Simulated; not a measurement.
# Si2Pt2Th, a composed functional: a self-consistent calculation at fixed positions

Program: an electronic-structure code (development build), plane waves with its own PAW datasets. The cell is a known structure type with other elements put in, at an estimated volume, with no exact symmetry. It was generated, and needn't be a real material.

## Input

Lengths are in Å, energies in eV and positions fractional. Keys for the starting density, mixing and convergence are left out.

```yaml
crystal:
  lattice:
    - [0.00062972, 4.21466519, 0.01116099]
    - [4.23761096, 0.00062972, 0.01065682]
    - [2.10686747, 2.09481577, -4.87685319]
  atoms:
    - { symbol: Si, position: [0.373329, 0.381582, 0.258421] }
    - { symbol: Si, position: [0.618355, 0.611355, 0.766729] }
    - { symbol: Pt, position: [0.747361, 0.254255, 0.503689] }
    - { symbol: Pt, position: [0.238369, 0.736791, 0.515618] }
    - { symbol: Th, position: [0.01409, 0.000471, 0.999055] }
kpoints:
  mp_grid: { grid: [5, 5, 4], shift: [0.5, 0.5, 0.5] }
magnetization:
  spin_polarized: false
scf:
  occupations: { method: fermi_dirac }
  lower_state_search: "off"
hamiltonian:
  pseudopotentials: { kind: paw }
  xc: { exchange: { b88: 0.71, pbe: 0.29 }, correlation: lyp }
basis:
  ecutwfc: 420
```

## Result

- Free energy: -39606.6675 eV per cell, -7921.3335 eV per atom (its zero depends on the PAW datasets)
- Energy extrapolated to zero smearing: -39606.6270 eV per cell
- Valence electrons: 56
- k-points at the start of the run: 50
- Spin: not polarised

Electrons near each atom are the smooth valence density's integral over a sphere (radii in Å: Si 1.40, Pt 1.40, Th 1.40). The spheres may overlap, only waves up to 11 Å⁻¹ are summed, and the values aren't ionic charges.

| Atom | Electrons |
|---|---|
| Si 1 | 3.93 |
| Si 2 | 3.91 |
| Pt 3 | 17.34 |
| Pt 4 | 17.34 |
| Th 5 | 8.57 |

Long-wave Fourier components of the smooth valence density, as its integral over the cell times exp(-iG·r), in electrons:

| h k l | d, Å | Re | Im |
|---|---|---|---|
| 0 0 1 | 4.888 | -21.7 | 1.82 |
| 0 1 0 | 3.895 | 1.53 | -0.12 |
| 0 1 1 | 3.881 | 3.71 | 0.15 |
| 1 0 0 | 3.878 | 3.82 | -0.57 |
| 1 0 1 | 3.863 | 3.33 | -0.35 |
| 1 1 1 | 2.989 | -15.8 | -0.67 |
| 1 -1 0 | 2.988 | -15.8 | -0.68 |
| 0 1 -1 | 2.589 | 5.20 | 0.21 |
| 1 0 -1 | 2.584 | 2.26 | -0.29 |
| 0 1 2 | 2.577 | 3.90 | -0.13 |
| 1 0 2 | 2.571 | 2.56 | -0.24 |
| 1 1 0 | 2.558 | 21.0 | 1.12 |
| 1 -1 -1 | 2.550 | 20.8 | 1.19 |
| 1 -1 1 | 2.549 | 20.9 | -1.01 |

This state isn't known to be the ground state.
